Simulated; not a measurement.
# Ta2O7SrLi2, r2SCAN: a self-consistent calculation at fixed positions

Program: an electronic-structure code (development build), plane waves with its own PAW datasets. The cell is disordered. It was generated, and needn't be a real material.

## Input

Lengths are in Å, energies in eV and positions fractional. Keys for the starting density, mixing and convergence are left out.

```yaml
crystal:
  lattice:
    - [5.159372, -0.217754, -0.271604]
    - [-0.539489, 5.147694, -0.095167]
    - [-0.260951, 0.057556, 5.411225]
  atoms:
    - { symbol: Ta, position: [0.526042, 0.145906, 0.090485] }
    - { symbol: Ta, position: [0.146823, 0.050915, 0.646685] }
    - { symbol: O, position: [0.569727, 0.172407, 0.520014] }
    - { symbol: O, position: [0.86949, 0.963088, 0.954174] }
    - { symbol: O, position: [0.408767, 0.742275, 0.879078] }
    - { symbol: O, position: [0.137856, 0.495371, 0.641648] }
    - { symbol: O, position: [0.429341, 0.425155, 0.597546] }
    - { symbol: O, position: [0.617829, 0.949887, 0.733985] }
    - { symbol: Sr, position: [0.070528, 0.463906, 0.087522] }
    - { symbol: O, position: [0.865936, 0.316272, 0.462981] }
    - { symbol: Li, position: [0.79203, 0.627966, 0.664518] }
    - { symbol: Li, position: [0.442497, 0.769439, 0.412137] }
kpoints:
  mp_grid: { grid: [4, 4, 4], shift: [0.0, 0.5, 0.0] }
magnetization:
  spin_polarized: false
scf:
  occupations: { method: fermi_dirac }
  lower_state_search: "off"
hamiltonian:
  pseudopotentials: { kind: paw }
  xc: r2scan
basis:
  ecutwfc: 500
```

## Result

- Free energy: -27812.5114 eV per cell, -2317.7093 eV per atom (its zero depends on the PAW datasets)
- Energy extrapolated to zero smearing: -27812.3936 eV per cell
- Valence electrons: 84
- k-points at the start of the run: 32
- Spin: not polarised

Electrons near each atom are the smooth valence density's integral over a sphere (radii in Å: Ta 1.40, O 0.95, Sr 1.40, Li 1.40). The spheres may overlap, only waves up to 11 Å⁻¹ are summed, and the values aren't ionic charges.

| Atom | Electrons |
|---|---|
| Ta 1 | 11.01 |
| Ta 2 | 10.98 |
| O 3 | 5.69 |
| O 4 | 5.60 |
| O 5 | 5.59 |
| O 6 | 5.64 |
| O 7 | 5.62 |
| O 8 | 5.65 |
| Sr 9 | 8.22 |
| O 10 | 5.63 |
| Li 11 | 3.44 |
| Li 12 | 3.26 |

Long-wave Fourier components of the smooth valence density, as the integral over the cell of the density times exp(-iG·r), in electrons:

| h k l | d, Å | Re | Im |
|---|---|---|---|
| 0 0 1 | 5.389 | -4.20 | 17.0 |
| 0 1 0 | 5.121 | 7.24 | -12.5 |
| 1 0 0 | 5.090 | -6.27 | -3.59 |
| 1 -1 0 | 3.906 | -11.4 | 6.97 |
| 1 0 -1 | 3.905 | -5.45 | 2.03 |
| 0 1 -1 | 3.746 | 12.0 | 2.43 |
| 0 1 1 | 3.680 | -0.94 | 12.3 |
| 1 0 1 | 3.525 | 4.18 | 1.69 |
| 1 1 0 | 3.372 | -5.19 | 7.22 |
| 1 -1 -1 | 3.265 | 2.16 | -4.70 |
| 1 -1 1 | 3.069 | -7.04 | 13.0 |
| 1 1 -1 | 2.967 | -6.46 | 5.62 |
| 1 1 1 | 2.762 | -2.67 | 7.20 |
| 0 0 2 | 2.695 | 10.7 | -15.6 |

This state isn't known to be the ground state.
